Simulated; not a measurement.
# HoSi2Os2, PBE +U: a self-consistent calculation at fixed positions

Program: an electronic-structure code (development build), plane waves with its own PAW datasets. The cell is a known structure type with other elements put in, then strained and with its atoms displaced. It was generated, and needn't be a real material.

## Input

Lengths are in Å, energies in eV and positions fractional. Keys for the starting density, mixing and convergence are left out.

```yaml
crystal:
  lattice:
    - [-0.010205, 4.153978, -0.010709]
    - [4.140663, -0.010205, -0.015974]
    - [2.083911, 2.084411, -4.845992]
  atoms:
    - { symbol: Ho, position: [0.969352, 0.966646, 0.068223], spin: 4.0 }
    - { symbol: Si, position: [0.367775, 0.385875, 0.286824] }
    - { symbol: Si, position: [0.640955, 0.663588, 0.743642] }
    - { symbol: Os, position: [0.757188, 0.217747, 0.491083], spin: 2.0 }
    - { symbol: Os, position: [0.280854, 0.810798, 0.478243], spin: 2.0 }
kpoints:
  mp_grid: { grid: [5, 5, 4], shift: [0.5, 0.0, 0.5] }
magnetization:
  spin_polarized: true
scf:
  occupations: { method: fermi_dirac }
hamiltonian:
  pseudopotentials: { kind: paw }
  xc: pbe
  hubbard:
    projectors: all-electron-ortho-atomic
    sites:
      - { species: Ho, l: f, u_eff: 3.84 }
      - { species: Os, l: d, u_eff: 2.81 }
basis:
  ecutwfc: 420
```

## Result

- Free energy: -35355.5463 eV per cell, -7071.1093 eV per atom (its zero depends on the PAW datasets)
- Energy extrapolated to zero smearing: -35355.5112 eV per cell
- Valence electrons: 61
- k-points at the start of the run: 50
- Spin: collinear
- Total spin moment of the cell: about 4.0 μB

Electrons near each atom are the smooth valence density's integral over a sphere (radii in Å: Ho 1.40, Si 1.40, Os 1.40). The spheres may overlap, only waves up to 11 Å⁻¹ are summed, and the values aren't ionic charges. The spin moments are the program's own, from other spheres that don't overlap.

| Atom | Electrons | Spin moment, μB |
|---|---|---|
| Ho 1 | 18.86 | 3.96 |
| Si 2 | 4.55 | 0.00 |
| Si 3 | 4.10 | 0.00 |
| Os 4 | 15.49 | 0.00 |
| Os 5 | 15.44 | 0.00 |

Long-wave Fourier components of the smooth valence density, as its integral over the cell times exp(-iG·r), in electrons:

| h k l | d, Å | Re | Im |
|---|---|---|---|
| 0 0 1 | 4.832 | -10.6 | -9.59 |
| 1 0 1 | 3.824 | 13.4 | -3.34 |
| 0 1 1 | 3.817 | 7.08 | -2.79 |
| 1 0 0 | 3.809 | 11.1 | 3.24 |
| 0 1 0 | 3.795 | 19.3 | 2.99 |
| 1 -1 0 | 2.940 | -2.32 | 0.62 |
| 1 1 1 | 2.925 | -1.74 | 0.95 |
| 0 1 2 | 2.552 | 13.6 | -7.12 |
| 1 0 2 | 2.552 | 10.4 | -7.49 |
| 1 0 -1 | 2.539 | 12.3 | 6.51 |
| 0 1 -1 | 2.533 | 5.61 | 7.85 |
| 1 -1 -1 | 2.514 | 25.0 | 2.75 |
| 1 1 2 | 2.513 | 24.5 | -5.26 |
| 1 -1 1 | 2.510 | 24.5 | -4.10 |

This state isn't known to be the ground state. An open f shell has many self-consistent states, and a run often ends in a higher one.
